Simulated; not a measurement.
# Th2Pb2, r2SCAN: a self-consistent calculation at fixed positions

Program: an electronic-structure code (development build), plane waves with its own PAW datasets. The cell is strained, with displaced atoms. It was generated, and needn't be a real material.

## Input

Lengths are in Å, energies in eV and positions fractional. Keys for the starting density, mixing and convergence are left out.

```yaml
crystal:
  lattice:
    - [4.444413, -0.01345, -5.987402]
    - [-0.011803, 4.630663, 0.001327]
    - [4.32888, -0.010156, 5.894366]
  atoms:
    - { symbol: Th, position: [0.009845, 0.510104, 0.49723] }
    - { symbol: Th, position: [0.490794, 0.487281, 0.007294] }
    - { symbol: Pb, position: [0.98872, 0.991511, 0.982441] }
    - { symbol: Pb, position: [0.507309, 0.008977, 0.50421] }
kpoints:
  mp_grid: { grid: [3, 4, 3], shift: [0.0, 0.5, 0.5] }
magnetization:
  spin_polarized: false
scf:
  occupations: { method: fermi_dirac, width: 0.0713 }
  lower_state_search: "off"
hamiltonian:
  pseudopotentials: { kind: paw }
  xc: r2scan
basis:
  ecutwfc: 500
```

## Result

- Free energy: -50324.7960 eV per cell, -12581.1990 eV per atom (its zero depends on the PAW datasets)
- Energy extrapolated to zero smearing: -50324.7299 eV per cell
- Valence electrons: 52
- k-points at the start of the run: 18
- Spin: not polarised

Electrons near each atom are the smooth valence density's integral over a sphere (radii in Å: Th 1.40, Pb 1.40). The spheres may overlap, only waves up to 11 Å⁻¹ are summed, and the values aren't ionic charges.

| Atom | Electrons |
|---|---|
| Th 1 | 8.25 |
| Th 2 | 8.25 |
| Pb 3 | 11.83 |
| Pb 4 | 11.83 |

Long-wave Fourier components of the smooth valence density, as its integral over the cell times exp(-iG·r), in electrons:

| h k l | d, Å | Re | Im |
|---|---|---|---|
| 1 0 0 | 7.126 | -0.02 | 0.31 |
| 0 0 1 | 6.989 | -0.08 | 1.10 |
| 1 0 -1 | 5.940 | 6.43 | -0.91 |
| 0 1 0 | 4.631 | 7.36 | -0.15 |
| 1 0 1 | 4.386 | 7.36 | 1.31 |
| 1 -1 0 | 3.891 | 0.00 | -0.06 |
| 1 1 0 | 3.875 | -0.03 | 3.56 |
| 0 1 -1 | 3.867 | 0.02 | -1.36 |
| 0 1 1 | 3.853 | -0.10 | 1.83 |
| 1 -1 -1 | 3.653 | 28.1 | -0.45 |
| 1 1 -1 | 3.651 | 27.9 | -0.34 |
| 2 0 -1 | 3.637 | 0.00 | 2.42 |
| 1 0 -2 | 3.582 | -0.06 | -2.59 |
| 2 0 0 | 3.563 | 27.0 | 0.40 |

This state isn't known to be the ground state.
